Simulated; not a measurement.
# Pa, PBE: a self-consistent calculation at fixed positions

Program: an electronic-structure code (development build), plane waves with its own PAW datasets. The cell matches entry 2310022 of the Crystallography Open Database, at 0.984 times its volume per atom.

## Input

Lengths are in Å, energies in eV and positions fractional. Keys for the starting density, mixing and convergence are left out.

```yaml
crystal:
  lattice:
    - [-1.951637, 1.951637, 1.610039]
    - [1.951637, -1.951637, 1.610039]
    - [1.951637, 1.951637, -1.610039]
  atoms:
    - { symbol: Pa, position: [0.0, 0.0, 0.0] }
kpoints:
  mp_grid: { grid: [7, 7, 6], shift: [0.5, 0.5, 0.0] }
magnetization:
  spin_polarized: false
scf:
  occupations: { method: fermi_dirac }
  lower_state_search: "off"
hamiltonian:
  pseudopotentials: { kind: paw }
  xc: pbe
basis:
  ecutwfc: 420
```

## Result

- Free energy: -13647.8369 eV per cell, -13647.8369 eV per atom (its zero depends on the PAW datasets)
- Energy extrapolated to zero smearing: -13647.7968 eV per cell
- Valence electrons: 13
- k-points at the start of the run: 88
- Spin: not polarised

Electrons near each atom are the smooth valence density's integral over a sphere (radii in Å: Pa 1.40). The spheres may overlap, only waves up to 11 Å⁻¹ are summed, and the values aren't ionic charges.

| Atom | Electrons |
|---|---|
| Pa 1 | 10.04 |

Long-wave Fourier components of the smooth valence density, as its integral over the cell times exp(-iG·r), in electrons:

| h k l | d, Å | Re | Im |
|---|---|---|---|
| 0 0 1 | 2.760 | 3.94 | 0.00 |
| 1 -1 0 | 2.760 | 3.95 | 0.00 |
| 0 1 0 | 2.484 | 3.06 | 0.00 |
| 0 1 -1 | 2.484 | 3.06 | 0.00 |
| 1 0 0 | 2.484 | 3.06 | 0.00 |
| 1 0 -1 | 2.484 | 3.06 | 0.00 |
| 1 -1 1 | 1.952 | 1.43 | 0.00 |
| 1 -1 -1 | 1.952 | 1.43 | 0.00 |
| 1 1 -1 | 1.610 | 0.54 | 0.00 |
| 2 -1 0 | 1.535 | 0.33 | 0.00 |
| 0 1 1 | 1.535 | 0.33 | 0.00 |
| 0 1 -2 | 1.535 | 0.33 | 0.00 |
| 1 0 1 | 1.535 | 0.33 | 0.00 |
| 1 0 -2 | 1.535 | 0.33 | 0.00 |

This state isn't known to be the ground state.
